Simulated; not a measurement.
# As2SbTl, PBE: a self-consistent calculation at fixed positions

Program: an electronic-structure code (development build), plane waves with its own PAW datasets. The cell is a known structure type with other elements put in, at an estimated volume. It was generated, and needn't be a real material.

## Input

Lengths are in Å, energies in eV and positions fractional. Keys for the starting density, mixing and convergence are left out.

```yaml
crystal:
  lattice:
    - [2.035319, 3.525274, 0.0]
    - [-2.035319, 3.525274, 0.0]
    - [0.0, -2.35018, 7.145621]
  atoms:
    - { symbol: As, position: [0.243, 0.243, 0.729] }
    - { symbol: As, position: [0.757, 0.757, 0.271] }
    - { symbol: Sb, position: [0.5, 0.5, 0.5] }
    - { symbol: Tl, position: [0.0, 0.0, 0.0] }
kpoints:
  mp_grid: { grid: [5, 5, 3], shift: [0.0, 0.0, 0.5] }
magnetization:
  spin_polarized: false
scf:
  occupations: { method: gaussian, width: 0.038 }
  lower_state_search: "off"
hamiltonian:
  pseudopotentials: { kind: paw }
  xc: pbe
basis:
  ecutwfc: 420
```

## Result

- Free energy: -27640.4567 eV per cell, -6910.1142 eV per atom (its zero depends on the PAW datasets)
- Energy extrapolated to zero smearing: -27640.4561 eV per cell
- Valence electrons: 58
- k-points at the start of the run: 24
- Spin: not polarised

Electrons near each atom are the smooth valence density's integral over a sphere (radii in Å: As 1.40, Sb 1.40, Tl 1.40). The spheres may overlap, only waves up to 11 Å⁻¹ are summed, and the values aren't ionic charges.

| Atom | Electrons |
|---|---|
| As 1 | 13.89 |
| As 2 | 13.89 |
| Sb 3 | 12.98 |
| Tl 4 | 11.23 |

Long-wave Fourier components of the smooth valence density, as its integral over the cell times exp(-iG·r), in electrons:

| h k l | d, Å | Re | Im |
|---|---|---|---|
| 0 0 1 | 7.146 | -5.58 | 0.00 |
| 0 0 2 | 3.573 | -3.33 | 0.00 |
| 1 0 0 | 3.479 | -0.95 | 0.00 |
| 0 1 0 | 3.479 | -0.95 | 0.00 |
| 1 1 -1 | 3.479 | -0.95 | 0.00 |
| 1 0 -1 | 3.349 | -4.11 | 0.00 |
| 0 1 -1 | 3.349 | -4.11 | 0.00 |
| 1 1 0 | 3.349 | -4.09 | 0.00 |
| 1 0 1 | 2.945 | 35.0 | 0.00 |
| 0 1 1 | 2.945 | 35.0 | 0.00 |
| 1 1 -2 | 2.945 | 34.9 | 0.00 |
| 1 0 -2 | 2.723 | 2.14 | 0.00 |
| 0 1 -2 | 2.723 | 2.14 | 0.00 |
| 1 1 1 | 2.723 | 2.15 | 0.00 |

This state isn't known to be the ground state.
